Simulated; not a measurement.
# P2SmC2, PBE +U: a self-consistent calculation at fixed positions

Program: an electronic-structure code (development build), plane waves with its own PAW datasets. The cell is a known structure type with other elements put in, at an estimated volume. It was generated, and needn't be a real material.

## Input

Lengths are in Å, energies in eV and positions fractional. Keys for the starting density, mixing and convergence are left out.

```yaml
crystal:
  lattice:
    - [0.0, 3.896823, 0.0]
    - [3.896823, 0.0, 0.0]
    - [1.948411, 1.948411, -4.683578]
  atoms:
    - { symbol: P, position: [0.376, 0.376, 0.248] }
    - { symbol: P, position: [0.624, 0.624, 0.752] }
    - { symbol: Sm, position: [0.0, 0.0, 0.0] }
    - { symbol: C, position: [0.75, 0.25, 0.5] }
    - { symbol: C, position: [0.25, 0.75, 0.5] }
kpoints:
  mp_grid: { grid: [5, 5, 4], shift: [0.0, 0.0, 0.0] }
magnetization:
  spin_polarized: false
scf:
  occupations: { method: fermi_dirac }
hamiltonian:
  pseudopotentials: { kind: paw }
  xc: pbe
  hubbard:
    projectors: all-electron-ortho-atomic
    sites: [{ species: Sm, l: f, u_eff: 2.67 }]
basis:
  ecutwfc: 420
```

## Result

- Free energy: -10246.7866 eV per cell, -2049.3573 eV per atom (its zero depends on the PAW datasets)
- Energy extrapolated to zero smearing: -10246.7154 eV per cell
- Valence electrons: 34
- k-points at the start of the run: 33
- Spin: not polarised

Electrons near each atom are the smooth valence density's integral over a sphere (radii in Å: P 1.39, Sm 1.40, C 1.06). The spheres may overlap, only waves up to 11 Å⁻¹ are summed, and the values aren't ionic charges.

| Atom | Electrons |
|---|---|
| P 1 | 4.67 |
| P 2 | 4.67 |
| Sm 3 | 13.80 |
| C 4 | 3.39 |
| C 5 | 3.39 |

Eigenvalues of the Hubbard occupation matrices (for one spin):

- Sm 3 4f: 0.01 0.01 0.01 0.02 0.91 0.93 0.95

Long-wave Fourier components of the smooth valence density, as its integral over the cell times exp(-iG·r), in electrons:

| h k l | d, Å | Re | Im |
|---|---|---|---|
| 0 0 1 | 4.684 | 5.78 | 0.00 |
| 0 1 0 | 3.598 | 6.72 | 0.00 |
| 0 1 1 | 3.598 | 6.72 | 0.00 |
| 1 0 0 | 3.598 | 6.72 | 0.00 |
| 1 0 1 | 3.598 | 6.72 | 0.00 |
| 1 1 1 | 2.756 | 6.61 | 0.00 |
| 1 -1 0 | 2.756 | 6.61 | 0.00 |
| 0 1 2 | 2.437 | 8.12 | 0.00 |
| 0 1 -1 | 2.437 | 8.12 | 0.00 |
| 1 0 2 | 2.437 | 8.12 | 0.00 |
| 1 0 -1 | 2.437 | 8.12 | 0.00 |
| 1 1 0 | 2.375 | 10.0 | 0.00 |
| 1 1 2 | 2.375 | 9.99 | 0.00 |
| 1 -1 1 | 2.375 | 10.0 | 0.00 |

This state isn't known to be the ground state.
